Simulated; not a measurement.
# Ge2Zn2Sc4, a composed functional: a self-consistent calculation at fixed positions

Program: an electronic-structure code (development build), plane waves with its own PAW datasets. The cell is a known structure type with other elements put in, at an estimated volume, with no exact symmetry. It was generated, and needn't be a real material.

## Input

Lengths are in Å, energies in eV and positions fractional. Keys for the starting density, mixing and convergence are left out.

```yaml
crystal:
  lattice:
    - [4.5297512, 3.54833655, 0.1579551]
    - [4.46128885, -3.46352077, 0.24110552]
    - [-0.23878004, 0.06163792, -5.21618604]
  atoms:
    - { symbol: Ge, position: [0.788199, 0.221951, 0.739355] }
    - { symbol: Ge, position: [0.214831, 0.772317, 0.258583] }
    - { symbol: Zn, position: [0.514315, 0.492198, 0.009057] }
    - { symbol: Zn, position: [0.508412, 0.493355, 0.507653] }
    - { symbol: Sc, position: [0.307064, 0.040899, 0.740507] }
    - { symbol: Sc, position: [0.67931, 0.960276, 0.253944] }
    - { symbol: Sc, position: [0.03281, 0.316169, 0.255835] }
    - { symbol: Sc, position: [0.970831, 0.685215, 0.766127] }
kpoints:
  mp_grid: { grid: [3, 4, 4], shift: [0.5, 0.0, 0.0] }
magnetization:
  spin_polarized: false
scf:
  occupations: { method: methfessel_paxton, width: 0.0317 }
  lower_state_search: "off"
hamiltonian:
  pseudopotentials: { kind: paw }
  xc: { exchange: { slater: 0.53, rpbe: 0.47 }, correlation: vwn5 }
basis:
  ecutwfc: 420
```

## Result

- Free energy: -23640.4056 eV per cell, -2955.0507 eV per atom (its zero depends on the PAW datasets)
- Energy extrapolated to zero smearing: -23640.4058 eV per cell
- Valence electrons: 96
- k-points at the start of the run: 26
- Spin: not polarised

Electrons near each atom are the smooth valence density's integral over a sphere (radii in Å: Ge 1.40, Zn 1.40, Sc 1.40). The spheres may overlap, only waves up to 11 Å⁻¹ are summed, and the values aren't ionic charges.

| Atom | Electrons |
|---|---|
| Ge 1 | 13.16 |
| Ge 2 | 13.09 |
| Zn 3 | 11.47 |
| Zn 4 | 11.51 |
| Sc 5 | 9.46 |
| Sc 6 | 9.45 |
| Sc 7 | 9.48 |
| Sc 8 | 9.47 |

Long-wave Fourier components of the smooth valence density, as its integral over the cell times exp(-iG·r), in electrons:

| h k l | d, Å | Re | Im |
|---|---|---|---|
| 1 0 0 | 5.578 | -4.88 | 0.96 |
| 0 1 0 | 5.466 | -7.11 | -0.93 |
| 0 0 1 | 5.199 | -1.66 | -0.16 |
| 1 1 0 | 4.481 | 23.8 | -0.58 |
| 0 1 -1 | 3.916 | -12.8 | 0.59 |
| 1 0 -1 | 3.874 | 10.9 | -0.21 |
| 1 0 1 | 3.736 | -9.88 | 1.55 |
| 0 1 1 | 3.634 | 10.5 | 1.59 |
| 1 1 -1 | 3.557 | -2.28 | 0.19 |
| 1 -1 0 | 3.505 | -6.38 | -1.68 |
| 1 1 1 | 3.252 | -0.05 | 1.26 |
| 1 -1 1 | 2.940 | 17.8 | -0.42 |
| 1 -1 -1 | 2.873 | -15.4 | -1.69 |
| 2 0 0 | 2.789 | 2.11 | -2.96 |

This state isn't known to be the ground state.
